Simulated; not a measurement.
# Y5As5TlSbS2, PBE: a self-consistent calculation at fixed positions

Program: an electronic-structure code (development build), plane waves with its own PAW datasets. The cell is a stack of two films. It was generated, and needn't be a real material.

## Input

Lengths are in Å, energies in eV and positions fractional. Keys for the starting density, mixing and convergence are left out.

```yaml
crystal:
  lattice:
    - [4.15197, 0.006881, -0.006902]
    - [2.070024, -3.577419, -0.006159]
    - [-0.041973, 0.019013, 25.177169]
  atoms:
    - { symbol: "Y", position: [0.4667, 0.466334, 0.110751] }
    - { symbol: "Y", position: [0.854569, 0.726615, 0.242561] }
    - { symbol: "Y", position: [0.225723, 0.024175, 0.385874] }
    - { symbol: "Y", position: [0.4908, 0.406653, 0.516593] }
    - { symbol: "Y", position: [0.83593, 0.779729, 0.654531] }
    - { symbol: As, position: [0.877608, 0.720132, 0.02572] }
    - { symbol: As, position: [0.15131, 0.073923, 0.17367] }
    - { symbol: As, position: [0.373304, 0.472343, 0.302731] }
    - { symbol: As, position: [0.892273, 0.726362, 0.44351] }
    - { symbol: As, position: [0.193133, 0.067454, 0.582073] }
    - { symbol: Tl, position: [0.433053, 0.331297, 0.945514] }
    - { symbol: Sb, position: [0.207993, 0.972591, 0.794928] }
    - { symbol: S, position: [0.581454, 0.268151, 0.747358] }
    - { symbol: S, position: [0.824396, 0.597923, 0.862105] }
kpoints:
  mp_grid: { grid: [5, 5, 1], shift: [0.5, 0.0, 0.0] }
magnetization:
  spin_polarized: false
scf:
  occupations: { method: fermi_dirac }
  lower_state_search: "off"
hamiltonian:
  pseudopotentials: { kind: paw }
  xc: pbe
basis:
  ecutwfc: 420
```

## Result

- Free energy: -63269.2072 eV per cell, -4519.2291 eV per atom (its zero depends on the PAW datasets)
- Energy extrapolated to zero smearing: -63269.1141 eV per cell
- Valence electrons: 170
- k-points at the start of the run: 13
- Spin: not polarised

Electrons near each atom are the smooth valence density's integral over a sphere (radii in Å: Y 1.40, As 1.40, Tl 1.40, Sb 1.40, S 1.32). The spheres may overlap, only waves up to 11 Å⁻¹ are summed, and the values aren't ionic charges.

| Atom | Electrons |
|---|---|
| Y 1 | 8.80 |
| Y 2 | 8.99 |
| Y 3 | 8.85 |
| Y 4 | 8.82 |
| Y 5 | 8.73 |
| As 6 | 13.84 |
| As 7 | 14.27 |
| As 8 | 14.28 |
| As 9 | 14.29 |
| As 10 | 14.18 |
| Tl 11 | 11.19 |
| Sb 12 | 12.89 |
| S 13 | 5.33 |
| S 14 | 5.12 |

Long-wave Fourier components of the smooth valence density, as its integral over the cell times exp(-iG·r), in electrons:

| h k l | d, Å | Re | Im |
|---|---|---|---|
| 0 0 1 | 25.177 | -6.44 | -13.4 |
| 0 0 2 | 12.588 | 2.71 | -2.28 |
| 0 0 3 | 8.392 | -6.07 | 1.50 |
| 0 0 4 | 6.294 | 6.50 | -6.04 |
| 0 0 5 | 5.035 | 20.1 | 2.05 |
| 0 0 6 | 4.196 | -1.35 | 19.4 |
| 1 0 0 | 3.597 | 8.82 | -18.9 |
| 0 0 7 | 3.597 | 10.0 | -10.3 |
| 1 1 0 | 3.587 | -5.46 | 8.61 |
| 0 1 0 | 3.581 | 3.33 | 10.3 |
| 1 0 -1 | 3.562 | 0.60 | 7.10 |
| 1 0 1 | 3.560 | -8.93 | 4.81 |
| 1 1 -1 | 3.553 | -9.50 | 6.57 |
| 1 1 1 | 3.549 | 9.17 | 4.47 |

This state isn't known to be the ground state.
